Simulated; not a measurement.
# Au4Ti4F4, a composed functional: a self-consistent calculation at fixed positions

Program: an electronic-structure code (development build), plane waves with its own PAW datasets. The cell is a known structure type with other elements put in, then strained and with its atoms displaced. It was generated, and needn't be a real material.

## Input

Lengths are in Å, energies in eV and positions fractional. Keys for the starting density, mixing and convergence are left out.

```yaml
crystal:
  lattice:
    - [6.138826, -0.146379, 0.013651]
    - [-0.088188, 3.559931, -0.01747]
    - [0.015922, -0.033823, 7.304073]
  atoms:
    - { symbol: Au, position: [0.804669, 0.216591, 0.073297] }
    - { symbol: Au, position: [0.611069, 0.762692, 0.556117] }
    - { symbol: Au, position: [0.364963, 0.279339, 0.420991] }
    - { symbol: Au, position: [0.15154, 0.784118, 0.924151] }
    - { symbol: Ti, position: [0.967287, 0.277461, 0.674865] }
    - { symbol: Ti, position: [0.532451, 0.737887, 0.145255] }
    - { symbol: Ti, position: [0.48971, 0.297396, 0.829739] }
    - { symbol: Ti, position: [0.042745, 0.761799, 0.31515] }
    - { symbol: F, position: [0.254403, 0.238094, 0.105403] }
    - { symbol: F, position: [0.255332, 0.781538, 0.625228] }
    - { symbol: F, position: [0.761042, 0.309277, 0.375024] }
    - { symbol: F, position: [0.767709, 0.749808, 0.864562] }
kpoints:
  mp_grid: { grid: [3, 5, 3], shift: [0.5, 0.5, 0.5] }
magnetization:
  spin_polarized: false
scf:
  occupations: { method: fermi_dirac, width: 0.1094 }
  lower_state_search: "off"
hamiltonian:
  pseudopotentials: { kind: paw }
  xc: { exchange: slater, correlation: lyp }
basis:
  ecutwfc: 420
```

## Result

- Free energy: -63878.7913 eV per cell, -5323.2326 eV per atom (its zero depends on the PAW datasets)
- Energy extrapolated to zero smearing: -63878.5341 eV per cell
- Valence electrons: 152
- k-points at the start of the run: 23
- Spin: not polarised

Electrons near each atom are the smooth valence density's integral over a sphere (radii in Å: Au 1.40, Ti 1.40, F 0.96). The spheres may overlap, only waves up to 11 Å⁻¹ are summed, and the values aren't ionic charges.

| Atom | Electrons |
|---|---|
| Au 1 | 18.18 |
| Au 2 | 18.16 |
| Au 3 | 18.17 |
| Au 4 | 18.06 |
| Ti 5 | 10.65 |
| Ti 6 | 11.04 |
| Ti 7 | 10.88 |
| Ti 8 | 10.68 |
| F 9 | 6.67 |
| F 10 | 6.67 |
| F 11 | 6.67 |
| F 12 | 6.68 |

Long-wave Fourier components of the smooth valence density, as its integral over the cell times exp(-iG·r), in electrons:

| h k l | d, Å | Re | Im |
|---|---|---|---|
| 0 0 1 | 7.304 | 2.25 | -0.47 |
| 1 0 0 | 6.133 | -8.19 | 1.07 |
| 1 0 1 | 4.706 | 16.3 | 4.56 |
| 1 0 -1 | 4.688 | 13.0 | 1.22 |
| 0 0 2 | 3.652 | 17.3 | 1.26 |
| 0 1 0 | 3.557 | -0.19 | 0.89 |
| 0 1 -1 | 3.210 | 15.5 | -0.53 |
| 0 1 1 | 3.186 | -4.38 | -0.09 |
| 1 -1 0 | 3.144 | -0.28 | -2.76 |
| 1 0 2 | 3.143 | 4.63 | 3.75 |
| 1 0 -2 | 3.132 | -21.4 | -2.78 |
| 2 0 0 | 3.067 | -6.80 | -3.97 |
| 1 1 0 | 3.014 | 9.78 | 0.27 |
| 1 -1 1 | 2.899 | -12.1 | -5.45 |

This state isn't known to be the ground state.
